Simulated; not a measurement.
# HfNi, LDA with spin-orbit coupling: a self-consistent calculation at fixed positions

Program: an electronic-structure code (development build), plane waves with its own PAW datasets. The cell is a known structure type with other elements put in, then strained and with its atoms displaced. It was generated, and needn't be a real material.

## Input

Lengths are in Å, energies in eV and positions fractional. Keys for the starting density, mixing and convergence are left out.

```yaml
crystal:
  lattice:
    - [3.260084, -0.025697, 0.003377]
    - [-0.025697, 3.180246, 0.00469]
    - [0.003377, 0.00469, 3.226278]
  atoms:
    - { symbol: Hf, position: [0.517729, 0.510841, 0.4667] }
    - { symbol: Ni, position: [0.004843, 0.983488, 0.031584] }
kpoints:
  mp_grid: { grid: [6, 6, 6], shift: [0.5, 0.5, 0.0] }
magnetization:
  noncollinear: true
  spin_orbit: true
scf:
  occupations: { method: fermi_dirac }
hamiltonian:
  pseudopotentials: { kind: paw_fr }
  xc: lda
basis:
  ecutwfc: 420
```

## Result

- Free energy: -21269.0125 eV per cell, -10634.5062 eV per atom (its zero depends on the PAW datasets)
- Energy extrapolated to zero smearing: -21268.9811 eV per cell
- Valence electrons: 44
- k-points at the start of the run: 108
- Spin: spinor wavefunctions, with every site's spin moment under 0.01 μB

Electrons near each atom are the smooth valence density's integral over a sphere (radii in Å: Hf 1.40, Ni 1.38). The spheres may overlap, only waves up to 11 Å⁻¹ are summed, and the values aren't ionic charges.

| Atom | Electrons |
|---|---|
| Hf 1 | 24.01 |
| Ni 2 | 17.75 |

Long-wave Fourier components of the smooth valence density, as its integral over the cell times exp(-iG·r), in electrons:

| h k l | d, Å | Re | Im |
|---|---|---|---|
| 1 0 0 | 3.260 | -4.00 | 1.61 |
| 0 0 1 | 3.226 | -3.95 | -6.61 |
| 0 1 0 | 3.180 | -4.02 | 2.70 |
| 1 0 1 | 2.296 | 25.2 | -1.27 |
| 1 -1 0 | 2.295 | 25.5 | -2.16 |
| 1 0 -1 | 2.291 | 24.7 | -2.45 |
| 0 1 1 | 2.268 | 25.1 | 0.85 |
| 0 1 -1 | 2.261 | 24.2 | -0.35 |
| 1 1 0 | 2.258 | 25.0 | -1.61 |
| 1 -1 -1 | 1.871 | -1.09 | 3.43 |
| 1 -1 1 | 1.869 | -1.81 | -5.04 |
| 1 1 1 | 1.853 | -1.44 | -1.54 |
| 1 1 -1 | 1.847 | -0.90 | 6.77 |
| 2 0 0 | 1.630 | 17.4 | -2.53 |

This state isn't known to be the ground state.
